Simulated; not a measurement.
# Ru4Sb4, r2SCAN: a self-consistent calculation at fixed positions

Program: an electronic-structure code (development build), plane waves with its own PAW datasets. The cell is disordered. It was generated, and needn't be a real material.

## Input

Lengths are in Å, energies in eV and positions fractional. Keys for the starting density, mixing and convergence are left out.

```yaml
crystal:
  lattice:
    - [5.454554, -0.087069, -0.113143]
    - [-0.511679, 6.853039, 0.333737]
    - [1.192608, 0.551596, 4.408102]
  atoms:
    - { symbol: Ru, position: [0.282964, 0.593537, 0.559449] }
    - { symbol: Ru, position: [0.573247, 0.184755, 0.099358] }
    - { symbol: Ru, position: [0.036359, 0.238501, 0.244188] }
    - { symbol: Ru, position: [0.76323, 0.486136, 0.596616] }
    - { symbol: Sb, position: [0.298488, 0.194027, 0.676167] }
    - { symbol: Sb, position: [0.197484, 0.878522, 0.127114] }
    - { symbol: Sb, position: [0.617554, 0.914485, 0.583507] }
    - { symbol: Sb, position: [0.753171, 0.707199, 0.053347] }
kpoints:
  mp_grid: { grid: [4, 3, 4], shift: [0.5, 0.5, 0.5] }
magnetization:
  spin_polarized: false
scf:
  occupations: { method: fermi_dirac }
  lower_state_search: "off"
hamiltonian:
  pseudopotentials: { kind: paw }
  xc: r2scan
basis:
  ecutwfc: 500
```

## Result

- Free energy: -49552.3629 eV per cell, -6194.0454 eV per atom (its zero depends on the PAW datasets)
- Energy extrapolated to zero smearing: -49552.2130 eV per cell
- Valence electrons: 124
- k-points at the start of the run: 24
- Spin: not polarised

Electrons near each atom are the smooth valence density's integral over a sphere (radii in Å: Ru 1.40, Sb 1.40). The spheres may overlap, only waves up to 11 Å⁻¹ are summed, and the values aren't ionic charges.

| Atom | Electrons |
|---|---|
| Ru 1 | 14.95 |
| Ru 2 | 15.08 |
| Ru 3 | 14.98 |
| Ru 4 | 14.97 |
| Sb 5 | 13.37 |
| Sb 6 | 13.29 |
| Sb 7 | 13.28 |
| Sb 8 | 13.22 |

Long-wave Fourier components of the smooth valence density, as its integral over the cell times exp(-iG·r), in electrons:

| h k l | d, Å | Re | Im |
|---|---|---|---|
| 0 1 0 | 6.747 | 2.38 | -4.60 |
| 1 0 0 | 5.255 | -9.10 | 0.34 |
| 1 -1 0 | 4.438 | -0.78 | -6.43 |
| 0 0 1 | 4.400 | -7.58 | -4.19 |
| 0 1 1 | 4.019 | 10.9 | -10.6 |
| 1 1 0 | 3.905 | -14.7 | -9.27 |
| 1 0 1 | 3.897 | 3.77 | -8.28 |
| 1 1 1 | 3.461 | -2.57 | -9.21 |
| 0 1 -1 | 3.423 | 18.9 | 9.84 |
| 0 2 0 | 3.373 | -13.8 | -10.5 |
| 1 -1 1 | 3.295 | 5.49 | -15.2 |
| 1 -2 0 | 3.025 | 0.87 | 0.81 |
| 1 0 -1 | 3.017 | 3.84 | 17.9 |
| 1 -1 -1 | 2.978 | 1.58 | -22.1 |

This state isn't known to be the ground state.
